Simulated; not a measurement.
# Ba2Ti2O6, r2SCAN: a self-consistent calculation at fixed positions

Program: an electronic-structure code (development build), plane waves with its own PAW datasets. The cell matches entry 1559964 of the Crystallography Open Database, at 0.993 times its volume per atom.

## Input

Lengths are in Å, energies in eV and positions fractional. Keys for the starting density, mixing and convergence are left out.

```yaml
crystal:
  lattice:
    - [3.98122263, 0.0, 4.01369712]
    - [0.0, 3.98122263, 0.0]
    - [3.98122263, 0.0, -4.01369712]
  atoms:
    - { symbol: Ba, position: [0.0, 0.0, 0.0] }
    - { symbol: Ba, position: [0.5, 0.0, 0.5] }
    - { symbol: Ti, position: [0.011, 0.5, 0.489] }
    - { symbol: Ti, position: [0.511, 0.5, 0.989] }
    - { symbol: O, position: [0.2395, 0.5, 0.2605] }
    - { symbol: O, position: [0.7395, 0.5, 0.7605] }
    - { symbol: O, position: [0.494, 0.0, 0.006] }
    - { symbol: O, position: [0.994, 0.0, 0.506] }
    - { symbol: O, position: [0.244, 0.5, 0.756] }
    - { symbol: O, position: [0.744, 0.5, 0.256] }
kpoints:
  mp_grid: { grid: [3, 5, 3], shift: [0.0, 0.0, 0.0] }
magnetization:
  spin_polarized: true
scf:
  occupations: { method: fermi_dirac, width: 0.031 }
hamiltonian:
  pseudopotentials: { kind: paw }
  xc: r2scan
basis:
  ecutwfc: 500
```

## Result

- Free energy: -20367.6201 eV per cell, -2036.7620 eV per atom (its zero depends on the PAW datasets)
- Energy extrapolated to zero smearing: -20367.6201 eV per cell
- Valence electrons: 80
- k-points at the start of the run: 12
- Spin: collinear, with every site's spin moment under 0.01 μB

Electrons near each atom are the smooth valence density's integral over a sphere (radii in Å: Ba 1.40, Ti 1.40, O 0.95). The spheres may overlap, only waves up to 11 Å⁻¹ are summed, and the values aren't ionic charges.

| Atom | Electrons |
|---|---|
| Ba 1 | 7.44 |
| Ba 2 | 7.44 |
| Ti 3 | 11.82 |
| Ti 4 | 11.82 |
| O 5 | 5.77 |
| O 6 | 5.77 |
| O 7 | 5.75 |
| O 8 | 5.75 |
| O 9 | 5.75 |
| O 10 | 5.75 |

Long-wave Fourier components of the smooth valence density, as its integral over the cell times exp(-iG·r), in electrons:

| h k l | d, Å | Re | Im |
|---|---|---|---|
| 1 0 -1 | 4.014 | -17.0 | 2.23 |
| 0 1 0 | 3.981 | -17.0 | 0.00 |
| 1 0 1 | 3.981 | -17.0 | 0.00 |
| 0 0 2 | 2.827 | 10.9 | 3.09 |
| 1 1 -1 | 2.827 | 10.9 | -3.09 |
| 1 -1 -1 | 2.827 | 10.9 | -3.09 |
| 2 0 0 | 2.827 | 10.9 | -3.09 |
| 1 1 1 | 2.815 | 10.9 | 0.00 |
| 1 -1 1 | 2.815 | 10.9 | 0.00 |
| 0 1 2 | 2.305 | 14.2 | -3.67 |
| 0 1 -2 | 2.305 | 14.2 | 3.67 |
| 2 1 0 | 2.305 | 14.2 | 3.67 |
| 2 -1 0 | 2.305 | 14.2 | 3.67 |
| 2 0 -2 | 2.007 | 29.1 | 0.92 |

This state isn't known to be the ground state.
